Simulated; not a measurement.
# Rb4Nb4O12, PBE: a self-consistent calculation at fixed positions

Program: an electronic-structure code (development build), plane waves with its own PAW datasets. The cell is a slab in vacuum. It was generated, and needn't be a real material.

## Input

Lengths are in Å, energies in eV and positions fractional. Keys for the starting density, mixing and convergence are left out.

```yaml
crystal:
  lattice:
    - [3.972715, 0.0, 0.0]
    - [-0.072604, 3.868521, 0.0]
    - [0.0, 0.0, 31.41665278]
  atoms:
    - { symbol: Rb, position: [0.046886, 0.98614, 0.33404197] }
    - { symbol: Rb, position: [0.028908, 0.958063, 0.47107358] }
    - { symbol: Rb, position: [0.042028, 0.955208, 0.60769637] }
    - { symbol: Rb, position: [0.080416, 0.946262, 0.74174143] }
    - { symbol: Nb, position: [0.508247, 0.502657, 0.26995441] }
    - { symbol: Nb, position: [0.524418, 0.478674, 0.40359908] }
    - { symbol: Nb, position: [0.5431, 0.456646, 0.54125802] }
    - { symbol: Nb, position: [0.566789, 0.410379, 0.6766046] }
    - { symbol: O, position: [0.482828, 0.472653, 0.32576964] }
    - { symbol: O, position: [0.546548, 0.457243, 0.4633123] }
    - { symbol: O, position: [0.52926, 0.449107, 0.60042456] }
    - { symbol: O, position: [0.574635, 0.4579, 0.73389013] }
    - { symbol: O, position: [0.506065, 0.988848, 0.25825857] }
    - { symbol: O, position: [0.520852, 0.967358, 0.39653263] }
    - { symbol: O, position: [0.525584, 0.955243, 0.53752319] }
    - { symbol: O, position: [0.576452, 0.940853, 0.67182799] }
    - { symbol: O, position: [0.009856, 0.492119, 0.26110634] }
    - { symbol: O, position: [0.014225, 0.452196, 0.39275467] }
    - { symbol: O, position: [0.05501, 0.481678, 0.53745755] }
    - { symbol: O, position: [0.058813, 0.413912, 0.67296823] }
kpoints:
  mp_grid: { grid: [5, 5, 1], shift: [0.0, 0.0, 0.0] }
magnetization:
  spin_polarized: false
scf:
  occupations: { method: fermi_dirac }
hamiltonian:
  pseudopotentials: { kind: paw }
  xc: pbe
basis:
  ecutwfc: 420
```

## Result

- Free energy: -38104.8713 eV per cell, -1905.2436 eV per atom (its zero depends on the PAW datasets)
- Energy extrapolated to zero smearing: -38104.8664 eV per cell
- Valence electrons: 160
- k-points at the start of the run: 13
- Spin: not polarised

Electrons near each atom are the smooth valence density's integral over a sphere (radii in Å: Rb 1.40, Nb 1.40, O 0.95). The spheres may overlap, only waves up to 11 Å⁻¹ are summed, and the values aren't ionic charges.

| Atom | Electrons |
|---|---|
| Rb 1 | 7.62 |
| Rb 2 | 7.58 |
| Rb 3 | 7.59 |
| Rb 4 | 7.53 |
| Nb 5 | 12.28 |
| Nb 6 | 12.04 |
| Nb 7 | 12.17 |
| Nb 8 | 12.43 |
| O 9 | 5.82 |
| O 10 | 5.71 |
| O 11 | 5.73 |
| O 12 | 5.73 |
| O 13 | 5.74 |
| O 14 | 5.80 |
| O 15 | 5.81 |
| O 16 | 5.84 |
| O 17 | 5.71 |
| O 18 | 5.74 |
| O 19 | 5.77 |
| O 20 | 5.78 |

Long-wave Fourier components of the smooth valence density, as its integral over the cell times exp(-iG·r), in electrons:

| h k l | d, Å | Re | Im |
|---|---|---|---|
| 0 0 1 | 31.417 | -92.6 | -3.27 |
| 0 0 2 | 15.708 | -14.6 | -1.85 |
| 0 0 3 | 10.472 | 31.5 | 4.85 |
| 0 0 4 | 7.854 | 12.4 | 2.25 |
| 0 0 5 | 6.283 | -16.7 | -4.07 |
| 0 0 6 | 5.236 | -15.3 | -12.8 |
| 0 0 7 | 4.488 | 17.3 | 30.6 |
| 1 0 0 | 3.972 | -31.0 | 4.53 |
| 1 0 1 | 3.941 | 14.6 | 1.24 |
| 1 0 -1 | 3.941 | 22.1 | -8.07 |
| 0 0 8 | 3.927 | 4.98 | -23.7 |
| 0 1 0 | 3.869 | -29.6 | -7.88 |
| 1 0 2 | 3.851 | 6.01 | 1.49 |
| 1 0 -2 | 3.851 | -1.06 | 0.15 |

This state isn't known to be the ground state.
